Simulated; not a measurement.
# Zn2O8Al4, r2SCAN: a self-consistent calculation at fixed positions

Program: an electronic-structure code (development build), plane waves with its own PAW datasets. The cell is a crystal's, with a point defect. It was generated, and needn't be a real material.

## Input

Lengths are in Å, energies in eV and positions fractional. Keys for the starting density, mixing and convergence are left out.

```yaml
crystal:
  lattice:
    - [-0.052738, 4.088974, 4.066439]
    - [3.901183, 0.024328, 3.989373]
    - [3.90646, 4.017185, 0.019052]
  atoms:
    - { symbol: Zn, position: [0.131498, 0.12096, 0.114333] }
    - { symbol: Zn, position: [0.858454, 0.882307, 0.863494] }
    - { symbol: O, position: [0.521786, 0.485724, 0.498056] }
    - { symbol: Al, position: [0.971263, 0.515465, 0.508734] }
    - { symbol: Al, position: [0.487558, 0.516045, 0.002622] }
    - { symbol: Al, position: [0.45793, 0.012187, 0.534495] }
    - { symbol: Al, position: [0.273152, 0.243664, 0.263231] }
    - { symbol: O, position: [0.278545, 0.722472, 0.74692] }
    - { symbol: O, position: [0.288355, 0.249055, 0.718488] }
    - { symbol: O, position: [0.734127, 0.302552, 0.741973] }
    - { symbol: O, position: [0.710884, 0.244353, 0.265482] }
    - { symbol: O, position: [0.762632, 0.707174, 0.74775] }
    - { symbol: O, position: [0.267244, 0.745052, 0.258933] }
    - { symbol: O, position: [0.735987, 0.757053, 0.264475] }
kpoints:
  mp_grid: { grid: [4, 4, 4], shift: [0.5, 0.0, 0.5] }
magnetization:
  spin_polarized: false
scf:
  occupations: { method: fermi_dirac, width: 0.062 }
  lower_state_search: "off"
hamiltonian:
  pseudopotentials: { kind: paw }
  xc: r2scan
basis:
  ecutwfc: 500
```

## Result

- Free energy: -13344.9309 eV per cell, -953.2094 eV per atom (its zero depends on the PAW datasets)
- Energy extrapolated to zero smearing: -13344.8918 eV per cell
- Valence electrons: 84
- k-points at the start of the run: 32
- Spin: not polarised

Electrons near each atom are the smooth valence density's integral over a sphere (radii in Å: Zn 1.40, O 0.95, Al 1.40). The spheres may overlap, only waves up to 11 Å⁻¹ are summed, and the values aren't ionic charges.

| Atom | Electrons |
|---|---|
| Zn 1 | 12.80 |
| Zn 2 | 12.44 |
| O 3 | 5.29 |
| Al 4 | 4.08 |
| Al 5 | 3.97 |
| Al 6 | 4.17 |
| Al 7 | 3.58 |
| O 8 | 5.75 |
| O 9 | 5.84 |
| O 10 | 5.81 |
| O 11 | 5.69 |
| O 12 | 6.00 |
| O 13 | 5.79 |
| O 14 | 5.73 |

Long-wave Fourier components of the smooth valence density, as its integral over the cell times exp(-iG·r), in electrons:

| h k l | d, Å | Re | Im |
|---|---|---|---|
| 1 0 0 | 4.691 | 1.73 | 4.66 |
| 1 1 1 | 4.608 | -13.0 | -4.80 |
| 0 0 1 | 4.582 | 4.61 | 4.97 |
| 0 1 0 | 4.573 | 4.35 | 3.36 |
| 1 0 1 | 4.040 | 6.15 | -0.42 |
| 1 1 0 | 4.017 | 6.77 | -0.57 |
| 0 1 1 | 3.930 | 8.24 | -2.32 |
| 2 1 1 | 2.883 | -16.6 | 1.18 |
| 1 -1 0 | 2.833 | 16.5 | -3.07 |
| 1 0 -1 | 2.830 | 16.9 | -1.10 |
| 0 1 -1 | 2.815 | 16.1 | 3.23 |
| 1 1 2 | 2.801 | -16.1 | -0.82 |
| 1 2 1 | 2.789 | -17.0 | -2.93 |
| 2 0 1 | 2.456 | -18.2 | -4.43 |

This state isn't known to be the ground state.
